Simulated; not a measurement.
# Cl2Rh2N2H10, PBE: a self-consistent calculation at fixed positions

Program: an electronic-structure code (development build), plane waves with its own PAW datasets. The cell is a slab in vacuum. It was generated, and needn't be a real material.

## Input

Lengths are in Å, energies in eV and positions fractional. Keys for the starting density, mixing and convergence are left out.

```yaml
crystal:
  lattice:
    - [8.535441, 0.0, 0.0]
    - [0.084577, 4.548615, 0.0]
    - [0.0, 0.0, 20.89480427]
  atoms:
    - { symbol: Cl, position: [0.166007, 0.762853, 0.57670212] }
    - { symbol: Cl, position: [0.652064, 0.363399, 0.42329789] }
    - { symbol: Rh, position: [0.983782, 0.949572, 0.52991404] }
    - { symbol: Rh, position: [0.472195, 0.182272, 0.46960548] }
    - { symbol: "N", position: [0.044513, 0.145778, 0.47883864] }
    - { symbol: "N", position: [0.551194, 0.974841, 0.52172029] }
    - { symbol: H, position: [0.918279, 0.074691, 0.56971596] }
    - { symbol: H, position: [0.410533, 0.062009, 0.4314132] }
    - { symbol: H, position: [0.918538, 0.744047, 0.50767481] }
    - { symbol: H, position: [0.406378, 0.377932, 0.49530913] }
    - { symbol: H, position: [0.954669, 0.258178, 0.45018802] }
    - { symbol: H, position: [0.461398, 0.894193, 0.54846635] }
    - { symbol: H, position: [0.107234, 0.048096, 0.44066898] }
    - { symbol: H, position: [0.622425, 0.103358, 0.55938005] }
    - { symbol: H, position: [0.121169, 0.332993, 0.49797551] }
    - { symbol: H, position: [0.624107, 0.809651, 0.49992005] }
kpoints:
  mp_grid: { grid: [2, 4, 1], shift: [0.5, 0.5, 0.0] }
magnetization:
  spin_polarized: false
scf:
  occupations: { method: fermi_dirac }
hamiltonian:
  pseudopotentials: { kind: paw }
  xc: pbe
basis:
  ecutwfc: 420
efield:
  axis: 3
  dipole_correction: true
```

## Result

- Free energy: -15866.6096 eV per cell, -991.6631 eV per atom (its zero depends on the PAW datasets)
- Energy extrapolated to zero smearing: -15866.5319 eV per cell
- Valence electrons: 68
- k-points at the start of the run: 4
- Spin: not polarised

Electrons near each atom are the smooth valence density's integral over a sphere (radii in Å: Cl 1.28, Rh 1.40, N 1.02, H 0.66). The spheres may overlap, only waves up to 11 Å⁻¹ are summed, and the values aren't ionic charges.

| Atom | Electrons |
|---|---|
| Cl 1 | 6.54 |
| Cl 2 | 6.55 |
| Rh 3 | 18.94 |
| Rh 4 | 18.68 |
| N 5 | 6.29 |
| N 6 | 5.97 |
| H 7 | 1.36 |
| H 8 | 1.51 |
| H 9 | 1.23 |
| H 10 | 1.28 |
| H 11 | 0.84 |
| H 12 | 0.95 |
| H 13 | 0.89 |
| H 14 | 0.73 |
| H 15 | 0.74 |
| H 16 | 0.85 |

Long-wave Fourier components of the smooth valence density, as its integral over the cell times exp(-iG·r), in electrons:

| h k l | d, Å | Re | Im |
|---|---|---|---|
| 0 0 1 | 20.895 | -64.5 | -0.03 |
| 0 0 2 | 10.447 | 54.9 | 0.06 |
| 1 0 0 | 8.534 | -0.15 | -1.25 |
| 1 0 1 | 7.900 | 3.26 | 8.83 |
| 1 0 -1 | 7.900 | -3.06 | -6.45 |
| 0 0 3 | 6.965 | -41.9 | -0.07 |
| 1 0 2 | 6.609 | -4.95 | -14.8 |
| 1 0 -2 | 6.609 | 5.05 | 12.8 |
| 1 0 3 | 5.396 | 4.54 | 18.3 |
| 1 0 -3 | 5.396 | -5.01 | -16.8 |
| 0 0 4 | 5.224 | 28.2 | 0.07 |
| 0 1 0 | 4.549 | 24.9 | -11.0 |
| 1 0 4 | 4.455 | -2.23 | -19.2 |
| 1 0 -4 | 4.455 | 3.03 | 18.2 |

This state isn't known to be the ground state.
